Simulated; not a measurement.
# Se2Cu3ClO6, a composed functional +U: a self-consistent calculation at fixed positions

Program: an electronic-structure code (development build), plane waves with its own PAW datasets. The cell is a crystal's, with a point defect. It was generated, and needn't be a real material.

## Input

Lengths are in Å, energies in eV and positions fractional. Keys for the starting density, mixing and convergence are left out.

```yaml
crystal:
  lattice:
    - [4.364864, 3.171453, -0.026566]
    - [4.282565, -3.053185, -0.057569]
    - [2.605671, -0.000756, -7.128811]
  atoms:
    - { symbol: Se, position: [0.852479, 0.853841, 0.724253], spin: 0.0 }
    - { symbol: Se, position: [0.158493, 0.158577, 0.250371], spin: 0.0 }
    - { symbol: Cu, position: [0.008009, 0.002311, 0.0016], spin: 1.0 }
    - { symbol: Cu, position: [0.441816, 0.439613, 0.805127], spin: 1.0 }
    - { symbol: Cu, position: [0.566534, 0.545995, 0.190795], spin: 1.0 }
    - { symbol: Cl, position: [0.702356, 0.692942, 0.375468], spin: 0.0 }
    - { symbol: O, position: [0.718198, 0.098135, 0.842999], spin: 0.0 }
    - { symbol: O, position: [0.886267, 0.281766, 0.149889], spin: 0.0 }
    - { symbol: O, position: [0.265372, 0.881859, 0.154394], spin: 0.0 }
    - { symbol: O, position: [0.098274, 0.75842, 0.84504], spin: 0.0 }
    - { symbol: O, position: [0.351098, 0.370047, 0.139527], spin: 0.0 }
    - { symbol: O, position: [0.620978, 0.647064, 0.87342], spin: 0.0 }
kpoints:
  mp_grid: { grid: [4, 4, 3], shift: [0.5, 0.5, 0.5] }
magnetization:
  spin_polarized: true
scf:
  occupations: { method: fermi_dirac }
  lower_state_search: "off"
hamiltonian:
  pseudopotentials: { kind: paw }
  xc:
    exchange: { pbe: { weight: 1.0, kappa: 1.093, mu: 0.1262 } }
    correlation: { lda: 1.0 }
  hubbard:
    projectors: all-electron-ortho-atomic
    sites: [{ species: Cu, l: d, u_eff: 3.26 }]
basis:
  ecutwfc: 420
```

## Result

- Free energy: -35244.3746 eV per cell, -2937.0312 eV per atom (its zero depends on the PAW datasets)
- Energy extrapolated to zero smearing: -35244.3224 eV per cell
- Valence electrons: 132
- k-points at the start of the run: 24
- Spin: collinear
- Total spin moment of the cell: about 0.3 μB

Electrons near each atom are the smooth valence density's integral over a sphere (radii in Å: Se 1.40, Cu 1.40, Cl 1.28, O 0.95). The spheres may overlap, only waves up to 11 Å⁻¹ are summed, and the values aren't ionic charges. The spin moments are the program's own, from other spheres that don't overlap.

| Atom | Electrons | Spin moment, μB |
|---|---|---|
| Se 1 | 16.69 | 0.00 |
| Se 2 | 17.09 | 0.00 |
| Cu 3 | 19.12 | 0.40 |
| Cu 4 | 18.66 | 0.23 |
| Cu 5 | 19.24 | -0.47 |
| Cl 6 | 6.27 | -0.05 |
| O 7 | 5.86 | 0.06 |
| O 8 | 5.85 | -0.02 |
| O 9 | 5.84 | 0.00 |
| O 10 | 5.83 | 0.05 |
| O 11 | 5.85 | -0.02 |
| O 12 | 5.66 | 0.08 |

Long-wave Fourier components of the smooth valence density, as its integral over the cell times exp(-iG·r), in electrons:

| h k l | d, Å | Re | Im |
|---|---|---|---|
| 0 0 1 | 7.103 | 44.4 | -4.78 |
| 1 0 0 | 5.003 | -1.05 | 4.48 |
| 0 1 0 | 4.865 | -1.04 | 3.90 |
| 1 0 1 | 4.565 | -10.2 | -5.03 |
| 0 1 1 | 4.502 | -11.3 | -0.90 |
| 1 1 1 | 4.211 | -19.2 | 3.05 |
| 1 1 0 | 4.045 | 37.3 | -2.89 |
| 1 0 -1 | 3.738 | 18.3 | -5.35 |
| 0 1 -1 | 3.656 | 19.8 | -8.00 |
| 0 0 2 | 3.551 | -38.4 | -0.08 |
| 1 1 2 | 3.309 | -10.6 | -6.18 |
| 1 0 2 | 3.233 | 18.8 | -3.78 |
| 0 1 2 | 3.227 | 17.4 | 0.79 |
| 1 -1 0 | 3.111 | 65.8 | -2.50 |

This state isn't known to be the ground state.
